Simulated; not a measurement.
# F2As, PBE with spin-orbit coupling: a self-consistent calculation at fixed positions

Program: an electronic-structure code (development build), plane waves with its own PAW datasets. The cell is a known structure type with other elements put in, at an estimated volume. It was generated, and needn't be a real material.

## Input

Lengths are in Å, energies in eV and positions fractional. Keys for the starting density, mixing and convergence are left out.

```yaml
crystal:
  lattice:
    - [1.668662, 2.890203, 0.0]
    - [-1.668662, 2.890203, 0.0]
    - [0.0, 0.0, 5.016754]
  atoms:
    - { symbol: F, position: [0.3333, 0.3334, 0.2] }
    - { symbol: F, position: [0.6667, 0.6666, 0.8] }
    - { symbol: As, position: [0.0, 0.0, 0.0] }
kpoints:
  mp_grid: { grid: [6, 6, 4], shift: [0.0, 0.0, 0.5] }
magnetization:
  noncollinear: true
  spin_orbit: true
scf:
  occupations: { method: fermi_dirac }
hamiltonian:
  pseudopotentials: { kind: paw_fr }
  xc: pbe
basis:
  ecutwfc: 420
```

## Result

- Free energy: -6470.5158 eV per cell, -2156.8386 eV per atom (its zero depends on the PAW datasets)
- Energy extrapolated to zero smearing: -6470.4948 eV per cell
- Valence electrons: 29
- k-points at the start of the run: 42
- Spin: spinor wavefunctions, with every site's spin moment under 0.01 μB

Electrons near each atom are the smooth valence density's integral over a sphere (radii in Å: F 0.96, As 1.40). The spheres may overlap, only waves up to 11 Å⁻¹ are summed, and the values aren't ionic charges.

| Atom | Electrons |
|---|---|
| F 1 | 6.67 |
| F 2 | 6.67 |
| As 3 | 13.78 |

Long-wave Fourier components of the smooth valence density, as its integral over the cell times exp(-iG·r), in electrons:

| h k l | d, Å | Re | Im |
|---|---|---|---|
| 0 0 1 | 5.017 | 16.3 | 0.00 |
| 0 1 0 | 2.890 | 4.41 | 0.00 |
| 1 0 0 | 2.890 | 4.42 | 0.00 |
| 1 1 0 | 2.890 | 4.42 | 0.00 |
| 0 0 2 | 2.508 | 0.84 | 0.00 |
| 0 1 1 | 2.504 | -0.72 | 0.00 |
| 0 1 -1 | 2.504 | 15.3 | 0.00 |
| 1 0 1 | 2.504 | -0.72 | 0.00 |
| 1 0 -1 | 2.504 | 15.3 | 0.00 |
| 1 1 1 | 2.504 | 15.3 | 0.00 |
| 1 1 -1 | 2.504 | -0.72 | 0.00 |
| 0 1 2 | 1.894 | 5.93 | 0.00 |
| 0 1 -2 | 1.894 | 13.6 | 0.00 |
| 1 0 2 | 1.894 | 5.92 | 0.00 |

This state isn't known to be the ground state.
